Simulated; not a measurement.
# Ta6Ga2C4, a composed functional: a self-consistent calculation at fixed positions

Program: an electronic-structure code (development build), plane waves with its own PAW datasets. The cell is a known structure type with other elements put in, then strained and with its atoms displaced. It was generated, and needn't be a real material.

## Input

Lengths are in Å, energies in eV and positions fractional. Keys for the starting density, mixing and convergence are left out.

```yaml
crystal:
  lattice:
    - [3.171306, 0.006697, 0.004347]
    - [-1.579853, 2.741283, 0.000805]
    - [0.02692, 0.0213, 19.575753]
  atoms:
    - { symbol: Ta, position: [0.666202, 0.318057, 0.636974] }
    - { symbol: Ta, position: [0.357724, 0.696132, 0.132845] }
    - { symbol: Ta, position: [0.644179, 0.350286, 0.871143] }
    - { symbol: Ta, position: [0.32453, 0.731171, 0.357619] }
    - { symbol: Ta, position: [0.99118, 0.972981, 0.498573] }
    - { symbol: Ta, position: [0.981558, 0.983916, 0.001358] }
    - { symbol: Ga, position: [0.993709, 0.987516, 0.74743] }
    - { symbol: Ga, position: [0.976641, 0.988452, 0.252321] }
    - { symbol: C, position: [0.303874, 0.66189, 0.563983] }
    - { symbol: C, position: [0.682889, 0.307223, 0.062204] }
    - { symbol: C, position: [0.318144, 0.671383, 0.933734] }
    - { symbol: C, position: [0.653582, 0.281846, 0.435702] }
kpoints:
  mp_grid: { grid: [6, 7, 1], shift: [0.0, 0.5, 0.0] }
magnetization:
  spin_polarized: false
scf:
  occupations: { method: gaussian, width: 0.0152 }
  lower_state_search: "off"
hamiltonian:
  pseudopotentials: { kind: paw }
  xc: { exchange: { b88: 0.86, rpw86: 0.14 }, correlation: pbe }
basis:
  ecutwfc: 420
```

## Result

- Free energy: -68445.5803 eV per cell, -5703.7984 eV per atom (its zero depends on the PAW datasets)
- Energy extrapolated to zero smearing: -68445.5802 eV per cell
- Valence electrons: 120
- k-points at the start of the run: 22
- Spin: not polarised

Electrons near each atom are the smooth valence density's integral over a sphere (radii in Å: Ta 1.40, Ga 1.40, C 1.06). The spheres may overlap, only waves up to 11 Å⁻¹ are summed, and the values aren't ionic charges.

| Atom | Electrons |
|---|---|
| Ta 1 | 11.20 |
| Ta 2 | 11.21 |
| Ta 3 | 11.34 |
| Ta 4 | 11.21 |
| Ta 5 | 11.50 |
| Ta 6 | 11.58 |
| Ga 7 | 12.07 |
| Ga 8 | 12.18 |
| C 9 | 3.96 |
| C 10 | 4.07 |
| C 11 | 4.06 |
| C 12 | 3.97 |

Long-wave Fourier components of the smooth valence density, as its integral over the cell times exp(-iG·r), in electrons:

| h k l | d, Å | Re | Im |
|---|---|---|---|
| 0 0 1 | 19.576 | 0.67 | -0.63 |
| 0 0 2 | 9.788 | 3.53 | 0.01 |
| 0 0 3 | 6.525 | 3.13 | 1.15 |
| 0 0 4 | 4.894 | 3.52 | -0.20 |
| 0 0 5 | 3.915 | -5.82 | 0.16 |
| 0 0 6 | 3.263 | -1.70 | 0.14 |
| 0 0 7 | 2.796 | 0.42 | -3.43 |
| 1 0 0 | 2.751 | 12.3 | 2.27 |
| 0 1 0 | 2.745 | 17.1 | 3.77 |
| 1 -1 0 | 2.741 | 10.3 | -2.19 |
| 1 0 1 | 2.725 | -11.9 | 0.81 |
| 1 0 -1 | 2.723 | 8.90 | 0.60 |
| 0 1 1 | 2.719 | 10.6 | -2.89 |
| 0 1 -1 | 2.717 | -14.7 | 2.85 |

This state isn't known to be the ground state.
